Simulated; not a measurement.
# SiCH4, a composed functional: a self-consistent calculation at fixed positions

Program: an electronic-structure code (development build), plane waves with its own PAW datasets. The system is an isolated atom, molecule or cluster in a periodic box.

## Input

Lengths are in Å, energies in eV and positions fractional. Keys for the starting density, mixing and convergence are left out.

```yaml
crystal:
  lattice:
    - [9.410461, 0.0, 0.0]
    - [0.0, 11.717877, 0.0]
    - [0.0, 0.0, 11.991036]
  atoms:
    - { symbol: Si, position: [0.483351657, 0.477632008, 0.466632761] }
    - { symbol: C, position: [0.529281613, 0.559142962, 0.567343562] }
    - { symbol: H, position: [0.443306689, 0.356013318, 0.465634701] }
    - { symbol: H, position: [0.477643414, 0.533337584, 0.347903229] }
    - { symbol: H, position: [0.556693311, 0.643986682, 0.557012204] }
    - { symbol: H, position: [0.537120854, 0.513535401, 0.652096771] }
kpoints:
  mp_grid: { grid: [1, 1, 1], shift: [0.0, 0.0, 0.0] }
magnetization:
  spin_polarized: false
scf:
  occupations: { method: fixed }
  lower_state_search: "off"
hamiltonian:
  pseudopotentials: { kind: paw }
  xc: { exchange: r2scan, correlation: pbesol }
basis:
  ecutwfc: 500
```

## Result

- Free energy: -956.5902 eV per cell, -159.4317 eV per atom (its zero depends on the PAW datasets)
- Valence electrons: 12
- k-points at the start of the run: 1
- Spin: not polarised

Electrons near each atom are the smooth valence density's integral over a sphere (radii in Å: Si 1.40, C 1.06, H 0.66). The spheres may overlap, only waves up to 11 Å⁻¹ are summed, and the values aren't ionic charges.

| Atom | Electrons |
|---|---|
| Si 1 | 4.26 |
| C 2 | 4.41 |
| H 3 | 0.73 |
| H 4 | 0.68 |
| H 5 | 0.93 |
| H 6 | 0.79 |

Long-wave Fourier components of the smooth valence density, as its integral over the cell times exp(-iG·r), in electrons:

| h k l | d, Å | Re | Im |
|---|---|---|---|
| 0 0 1 | 11.991 | -10.1 | 0.99 |
| 0 1 0 | 11.718 | -10.4 | 1.26 |
| 1 0 0 | 9.411 | -10.9 | 0.42 |
| 0 1 1 | 8.381 | 7.70 | -1.81 |
| 0 1 -1 | 8.381 | 9.68 | -0.11 |
| 1 0 1 | 7.403 | 8.35 | -1.25 |
| 1 0 -1 | 7.403 | 9.94 | 0.58 |
| 1 1 0 | 7.337 | 8.65 | -1.58 |
| 1 -1 0 | 7.337 | 10.2 | 0.78 |
| 1 1 1 | 6.259 | -5.58 | 1.89 |
| 1 1 -1 | 6.259 | -8.74 | 0.58 |
| 1 -1 1 | 6.259 | -8.77 | 0.36 |
| 1 -1 -1 | 6.259 | -8.34 | -1.51 |
| 0 0 2 | 5.995 | 5.88 | -1.77 |

This state isn't known to be the ground state.
